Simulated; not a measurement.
# K2NaAlF6, PBE: a self-consistent calculation at fixed positions

Program: an electronic-structure code (development build), plane waves with its own PAW datasets. The cell is strained, with displaced atoms. It was generated, and needn't be a real material.

## Input

Lengths are in Å, energies in eV and positions fractional. Keys for the starting density, mixing and convergence are left out.

```yaml
crystal:
  lattice:
    - [0.043959, 4.041817, 3.952654]
    - [4.070162, 0.001096, 3.995518]
    - [3.997449, 4.011967, 0.073809]
  atoms:
    - { symbol: K, position: [0.238758, 0.256879, 0.226274] }
    - { symbol: K, position: [0.74179, 0.750373, 0.751986] }
    - { symbol: Na, position: [0.491754, 0.492888, 0.511017] }
    - { symbol: Al, position: [0.994644, 0.989691, 0.0075] }
    - { symbol: F, position: [0.806609, 0.211536, 0.215081] }
    - { symbol: F, position: [0.242809, 0.79683, 0.215782] }
    - { symbol: F, position: [0.233144, 0.777549, 0.771366] }
    - { symbol: F, position: [0.756939, 0.221791, 0.808444] }
    - { symbol: F, position: [0.226567, 0.21955, 0.764927] }
    - { symbol: F, position: [0.768262, 0.792849, 0.212422] }
kpoints:
  mp_grid: { grid: [4, 4, 4], shift: [0.5, 0.0, 0.5] }
magnetization:
  spin_polarized: false
scf:
  occupations: { method: gaussian, width: 0.0173 }
  lower_state_search: "off"
hamiltonian:
  pseudopotentials: { kind: paw }
  xc: pbe
basis:
  ecutwfc: 420
```

## Result

- Free energy: -9964.0403 eV per cell, -996.4040 eV per atom (its zero depends on the PAW datasets)
- Energy extrapolated to zero smearing: -9964.0403 eV per cell
- Valence electrons: 72
- k-points at the start of the run: 32
- Spin: not polarised

Electrons near each atom are the smooth valence density's integral over a sphere (radii in Å: K 1.40, Na 1.40, Al 1.40, F 0.96). The spheres may overlap, only waves up to 11 Å⁻¹ are summed, and the values aren't ionic charges.

| Atom | Electrons |
|---|---|
| K 1 | 7.87 |
| K 2 | 7.86 |
| Na 3 | 8.59 |
| Al 4 | 5.57 |
| F 5 | 6.81 |
| F 6 | 6.77 |
| F 7 | 6.78 |
| F 8 | 6.80 |
| F 9 | 6.79 |
| F 10 | 6.82 |

Long-wave Fourier components of the smooth valence density, as the integral over the cell of the density times exp(-iG·r), in electrons:

| h k l | d, Å | Re | Im |
|---|---|---|---|
| 1 1 1 | 4.655 | -1.55 | -0.43 |
| 0 1 0 | 4.653 | 1.97 | -0.49 |
| 1 0 0 | 4.585 | -1.08 | -0.71 |
| 0 0 1 | 4.540 | 2.75 | 0.53 |
| 1 0 1 | 4.026 | 9.03 | -0.80 |
| 0 1 1 | 4.010 | 9.09 | -2.90 |
| 1 1 0 | 3.936 | 8.74 | -1.23 |
| 1 -1 0 | 2.852 | 7.21 | 2.40 |
| 1 2 1 | 2.851 | 7.03 | -0.69 |
| 1 1 2 | 2.831 | 6.95 | 4.79 |
| 2 1 1 | 2.826 | 6.07 | 1.07 |
| 0 1 -1 | 2.803 | 7.80 | 0.75 |
| 1 0 -1 | 2.769 | 6.58 | 3.73 |
| 0 2 1 | 2.438 | -7.12 | -1.08 |

This state isn't known to be the ground state.
